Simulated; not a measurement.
# TeK2Cl6, PBE: a self-consistent calculation at fixed positions

Program: an electronic-structure code (development build), plane waves with its own PAW datasets. The cell is strained, with displaced atoms. It was generated, and needn't be a real material.

## Input

Lengths are in Å, energies in eV and positions fractional. Keys for the starting density, mixing and convergence are left out.

```yaml
crystal:
  lattice:
    - [-0.054504, 7.154342, 0.019679]
    - [6.871186, -0.054504, 0.033055]
    - [3.384967, 3.536004, -5.005227]
  atoms:
    - { symbol: Te, position: [0.991939, 0.006548, 0.000138] }
    - { symbol: K, position: [0.247324, 0.754928, 0.497343] }
    - { symbol: K, position: [0.741871, 0.250403, 0.497549] }
    - { symbol: Cl, position: [0.254238, 0.241158, 0.501982] }
    - { symbol: Cl, position: [0.754718, 0.75439, 0.498385] }
    - { symbol: Cl, position: [0.264459, 0.258019, 0.992038] }
    - { symbol: Cl, position: [0.251449, 0.751553, 0.004122] }
    - { symbol: Cl, position: [0.753842, 0.740627, 0.002991] }
    - { symbol: Cl, position: [0.734672, 0.245158, 0.011207] }
kpoints:
  mp_grid: { grid: [3, 3, 4], shift: [0.0, 0.0, 0.0] }
magnetization:
  spin_polarized: false
scf:
  occupations: { method: fermi_dirac, width: 0.0127 }
  lower_state_search: "off"
hamiltonian:
  pseudopotentials: { kind: paw }
  xc: pbe
basis:
  ecutwfc: 420
```

## Result

- Free energy: -16543.4736 eV per cell, -1838.1637 eV per atom (its zero depends on the PAW datasets)
- Energy extrapolated to zero smearing: -16543.4736 eV per cell
- Valence electrons: 76
- k-points at the start of the run: 19
- Spin: not polarised

Electrons near each atom are the smooth valence density's integral over a sphere (radii in Å: Te 1.40, K 1.40, Cl 1.28). The spheres may overlap, only waves up to 11 Å⁻¹ are summed, and the values aren't ionic charges.

| Atom | Electrons |
|---|---|
| Te 1 | 13.93 |
| K 2 | 7.78 |
| K 3 | 7.78 |
| Cl 4 | 6.21 |
| Cl 5 | 6.21 |
| Cl 6 | 6.20 |
| Cl 7 | 6.20 |
| Cl 8 | 6.22 |
| Cl 9 | 6.22 |

Long-wave Fourier components of the smooth valence density, as its integral over the cell times exp(-iG·r), in electrons:

| h k l | d, Å | Re | Im |
|---|---|---|---|
| 1 0 0 | 5.846 | 12.0 | 0.58 |
| 1 0 1 | 5.815 | 13.3 | 0.59 |
| 0 1 0 | 5.699 | 13.5 | -0.52 |
| 0 1 1 | 5.649 | 12.3 | -0.54 |
| 0 0 1 | 5.031 | 9.73 | -0.58 |
| 1 -1 0 | 4.994 | 9.63 | -1.07 |
| 1 1 1 | 4.917 | 9.63 | -0.04 |
| 2 0 1 | 3.577 | 13.2 | 2.07 |
| 1 -1 1 | 3.550 | 13.1 | 1.84 |
| 1 -1 -1 | 3.539 | 13.1 | 0.36 |
| 1 1 0 | 3.535 | 13.2 | 1.34 |
| 1 1 2 | 3.498 | 13.1 | 0.61 |
| 0 2 1 | 3.435 | 13.0 | -0.81 |
| 2 -1 0 | 3.044 | 9.69 | 1.38 |

This state isn't known to be the ground state.
